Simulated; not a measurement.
# Br4N4Hf4, PBE: a self-consistent calculation at fixed positions

Program: an electronic-structure code (development build), plane waves with its own PAW datasets. The cell is a slab in vacuum. It was generated, and needn't be a real material.

## Input

Lengths are in Å, energies in eV and positions fractional. Keys for the starting density, mixing and convergence are left out.

```yaml
crystal:
  lattice:
    - [4.15969, 0.0, 0.0]
    - [0.00056, 3.600933, 0.0]
    - [0.0, 0.0, 25.911745]
  atoms:
    - { symbol: Br, position: [0.262453, 0.239687, 0.28377] }
    - { symbol: Br, position: [0.247121, 0.232548, 0.620403] }
    - { symbol: Br, position: [0.752168, 0.758979, 0.056246] }
    - { symbol: Br, position: [0.740814, 0.752737, 0.395001] }
    - { symbol: "N", position: [0.245395, 0.263614, 0.155846] }
    - { symbol: "N", position: [0.243357, 0.250801, 0.492579] }
    - { symbol: "N", position: [0.744968, 0.741749, 0.183216] }
    - { symbol: "N", position: [0.748812, 0.747009, 0.520754] }
    - { symbol: Hf, position: [0.249341, 0.766261, 0.20058] }
    - { symbol: Hf, position: [0.248988, 0.755799, 0.543225] }
    - { symbol: Hf, position: [0.742377, 0.253917, 0.135237] }
    - { symbol: Hf, position: [0.729559, 0.256847, 0.473647] }
kpoints:
  mp_grid: { grid: [4, 5, 1], shift: [0.5, 0.5, 0.0] }
magnetization:
  spin_polarized: false
scf:
  occupations: { method: fermi_dirac }
  lower_state_search: "off"
hamiltonian:
  pseudopotentials: { kind: paw }
  xc: pbe
basis:
  ecutwfc: 420
```

## Result

- Free energy: -75573.7580 eV per cell, -6297.8132 eV per atom (its zero depends on the PAW datasets)
- Energy extrapolated to zero smearing: -75573.7580 eV per cell
- Valence electrons: 152
- k-points at the start of the run: 10
- Spin: not polarised

Electrons near each atom are the smooth valence density's integral over a sphere (radii in Å: Br 1.40, N 1.02, Hf 1.40). The spheres may overlap, only waves up to 11 Å⁻¹ are summed, and the values aren't ionic charges.

| Atom | Electrons |
|---|---|
| Br 1 | 6.09 |
| Br 2 | 6.15 |
| Br 3 | 6.13 |
| Br 4 | 6.13 |
| N 5 | 5.06 |
| N 6 | 5.00 |
| N 7 | 5.03 |
| N 8 | 5.02 |
| Hf 9 | 24.22 |
| Hf 10 | 24.11 |
| Hf 11 | 24.17 |
| Hf 12 | 24.20 |

Long-wave Fourier components of the smooth valence density, as the integral over the cell of the density times exp(-iG·r), in electrons:

| h k l | d, Å | Re | Im |
|---|---|---|---|
| 0 0 1 | 25.912 | -36.0 | -58.2 |
| 0 0 2 | 12.956 | 27.3 | -55.3 |
| 0 0 3 | 8.637 | -83.2 | 7.34 |
| 0 0 4 | 6.478 | 13.0 | 20.2 |
| 0 0 5 | 5.182 | -6.97 | 23.2 |
| 0 0 6 | 4.319 | 31.0 | -4.98 |
| 1 0 0 | 4.160 | -3.73 | -0.17 |
| 1 0 1 | 4.107 | 9.16 | 12.6 |
| 1 0 -1 | 4.107 | -5.20 | 9.33 |
| 1 0 2 | 3.961 | -13.5 | 21.4 |
| 1 0 -2 | 3.961 | 9.91 | 22.3 |
| 1 0 3 | 3.748 | 57.7 | -3.45 |
| 1 0 -3 | 3.748 | -52.6 | -6.88 |
| 0 0 7 | 3.702 | -3.77 | -9.73 |

This state isn't known to be the ground state.
